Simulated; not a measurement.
# Bi2Pr2Cs2Se6, a composed functional: a self-consistent calculation at fixed positions

Program: an electronic-structure code (development build), plane waves with its own PAW datasets. The cell is a known structure type with other elements put in, then strained and with its atoms displaced. It was generated, and needn't be a real material.

## Input

Lengths are in Å, energies in eV and positions fractional. Keys for the starting density, mixing and convergence are left out.

```yaml
crystal:
  lattice:
    - [4.409811, -0.038088, 0.055675]
    - [2.273998, -7.865551, 0.215347]
    - [-0.144289, 0.267894, -11.095546]
  atoms:
    - { symbol: Bi, position: [0.428646, 0.086972, 0.736511] }
    - { symbol: Bi, position: [0.552154, 0.883841, 0.233407] }
    - { symbol: Pr, position: [0.048091, 0.009591, 0.017902] }
    - { symbol: Pr, position: [0.053454, 0.979011, 0.504435] }
    - { symbol: Cs, position: [0.762267, 0.515918, 0.759492] }
    - { symbol: Cs, position: [0.267568, 0.491024, 0.254901] }
    - { symbol: Se, position: [0.344012, 0.261996, 0.94065] }
    - { symbol: Se, position: [0.613823, 0.711849, 0.408946] }
    - { symbol: Se, position: [0.61148, 0.747777, 0.032062] }
    - { symbol: Se, position: [0.408525, 0.235728, 0.556709] }
    - { symbol: Se, position: [0.066059, 0.880914, 0.745638] }
    - { symbol: Se, position: [0.958402, 0.091686, 0.244144] }
kpoints:
  mp_grid: { grid: [4, 3, 2], shift: [0.0, 0.5, 0.0] }
magnetization:
  spin_polarized: false
scf:
  occupations: { method: fermi_dirac }
  lower_state_search: "off"
hamiltonian:
  pseudopotentials: { kind: paw }
  xc:
    exchange: { pbe: { weight: 1.0, kappa: 0.721, mu: 0.271 } }
    correlation: pbe
basis:
  ecutwfc: 420
```

## Result

- Free energy: -83323.4760 eV per cell, -6943.6230 eV per atom (its zero depends on the PAW datasets)
- Energy extrapolated to zero smearing: -83322.9585 eV per cell
- Valence electrons: 170
- k-points at the start of the run: 14
- Spin: not polarised

Electrons near each atom are the smooth valence density's integral over a sphere (radii in Å: Bi 1.40, Pr 1.40, Cs 1.40, Se 1.40). The spheres may overlap, only waves up to 11 Å⁻¹ are summed, and the values aren't ionic charges.

| Atom | Electrons |
|---|---|
| Bi 1 | 13.10 |
| Bi 2 | 13.16 |
| Pr 3 | 10.57 |
| Pr 4 | 10.48 |
| Cs 5 | 6.71 |
| Cs 6 | 6.72 |
| Se 7 | 15.11 |
| Se 8 | 15.23 |
| Se 9 | 15.22 |
| Se 10 | 15.24 |
| Se 11 | 15.17 |
| Se 12 | 15.26 |

Long-wave Fourier components of the smooth valence density, as its integral over the cell times exp(-iG·r), in electrons:

| h k l | d, Å | Re | Im |
|---|---|---|---|
| 0 0 1 | 11.083 | 2.67 | -1.44 |
| 0 1 0 | 7.839 | 48.9 | 4.78 |
| 0 1 -1 | 6.549 | -16.4 | 0.35 |
| 0 1 1 | 6.261 | 17.3 | 2.32 |
| 0 0 2 | 5.542 | -4.90 | -0.26 |
| 0 1 -2 | 4.630 | -6.08 | 7.28 |
| 0 1 2 | 4.427 | -18.0 | -17.4 |
| 1 1 0 | 4.262 | -13.0 | -10.8 |
| 1 0 0 | 4.226 | -17.6 | -9.22 |
| 1 1 -1 | 4.029 | 13.0 | -0.41 |
| 1 0 -1 | 3.963 | -17.0 | -1.61 |
| 1 0 1 | 3.934 | 20.9 | 0.10 |
| 1 1 1 | 3.929 | -23.9 | -8.54 |
| 0 2 0 | 3.919 | -13.0 | -3.74 |

This state isn't known to be the ground state.
